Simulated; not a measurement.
# Nb3Si6, r2SCAN: a self-consistent calculation at fixed positions

Program: an electronic-structure code (development build), plane waves with its own PAW datasets. The cell matches entry 1532204 of the Crystallography Open Database, at 0.976 times its volume per atom.

## Input

Lengths are in Å, energies in eV and positions fractional. Keys for the starting density, mixing and convergence are left out.

```yaml
crystal:
  lattice:
    - [4.75812385, 0.0, 0.0]
    - [-2.37906193, 4.12065586, 0.0]
    - [0.0, 0.0, 6.53832907]
  atoms:
    - { symbol: Nb, position: [0.5, 0.0, 0.5], spin: 1.0 }
    - { symbol: Nb, position: [0.5, 0.5, 0.83333], spin: 1.0 }
    - { symbol: Nb, position: [0.0, 0.5, 0.16667], spin: 1.0 }
    - { symbol: Si, position: [0.15926, 0.31852, 0.5], spin: 0.0 }
    - { symbol: Si, position: [0.84074, 0.15926, 0.83333], spin: 0.0 }
    - { symbol: Si, position: [0.68148, 0.84074, 0.16667], spin: 0.0 }
    - { symbol: Si, position: [0.84074, 0.68148, 0.5], spin: 0.0 }
    - { symbol: Si, position: [0.15926, 0.84074, 0.83333], spin: 0.0 }
    - { symbol: Si, position: [0.31852, 0.15926, 0.16667], spin: 0.0 }
kpoints:
  mp_grid: { grid: [5, 5, 3], shift: [0.0, 0.0, 0.0] }
magnetization:
  spin_polarized: true
scf:
  occupations: { method: cold, width: 0.0259 }
hamiltonian:
  pseudopotentials: { kind: paw }
  xc: r2scan
basis:
  ecutwfc: 500
```

## Result

- Free energy: -17530.0195 eV per cell, -1947.7799 eV per atom (its zero depends on the PAW datasets)
- Energy extrapolated to zero smearing: -17530.0195 eV per cell
- Valence electrons: 63
- k-points at the start of the run: 10
- Spin: collinear
- Total spin moment of the cell: about 0.1 μB

Electrons near each atom are the smooth valence density's integral over a sphere (radii in Å: Nb 1.40, Si 1.40). The spheres may overlap, only waves up to 11 Å⁻¹ are summed, and the values aren't ionic charges. The spin moments are the program's own, from other spheres that don't overlap.

| Atom | Electrons | Spin moment, μB |
|---|---|---|
| Nb 1 | 11.66 | 0.01 |
| Nb 2 | 11.66 | 0.01 |
| Nb 3 | 11.66 | 0.01 |
| Si 4 | 3.72 | 0.00 |
| Si 5 | 3.72 | 0.00 |
| Si 6 | 3.72 | 0.00 |
| Si 7 | 3.72 | 0.00 |
| Si 8 | 3.72 | 0.00 |
| Si 9 | 3.72 | 0.00 |

Long-wave Fourier components of the smooth valence density, as its integral over the cell times exp(-iG·r), in electrons:

| h k l | d, Å | Re | Im |
|---|---|---|---|
| 0 1 0 | 4.121 | -6.30 | 0.00 |
| 1 0 0 | 4.121 | -6.30 | 0.00 |
| 1 -1 0 | 4.121 | -6.30 | 0.00 |
| 0 1 1 | 3.486 | -12.9 | 0.00 |
| 0 1 -1 | 3.486 | -12.9 | 0.00 |
| 1 0 1 | 3.486 | 6.47 | -11.2 |
| 1 0 -1 | 3.486 | 6.47 | 11.2 |
| 1 -1 1 | 3.486 | 6.47 | 11.2 |
| 1 -1 -1 | 3.486 | 6.47 | -11.2 |
| 0 1 2 | 2.561 | 9.99 | 0.00 |
| 0 1 -2 | 2.561 | 9.99 | 0.00 |
| 1 0 2 | 2.561 | -5.00 | -8.65 |
| 1 0 -2 | 2.561 | -5.00 | 8.65 |
| 1 -1 2 | 2.561 | -5.00 | 8.65 |

This state isn't known to be the ground state.
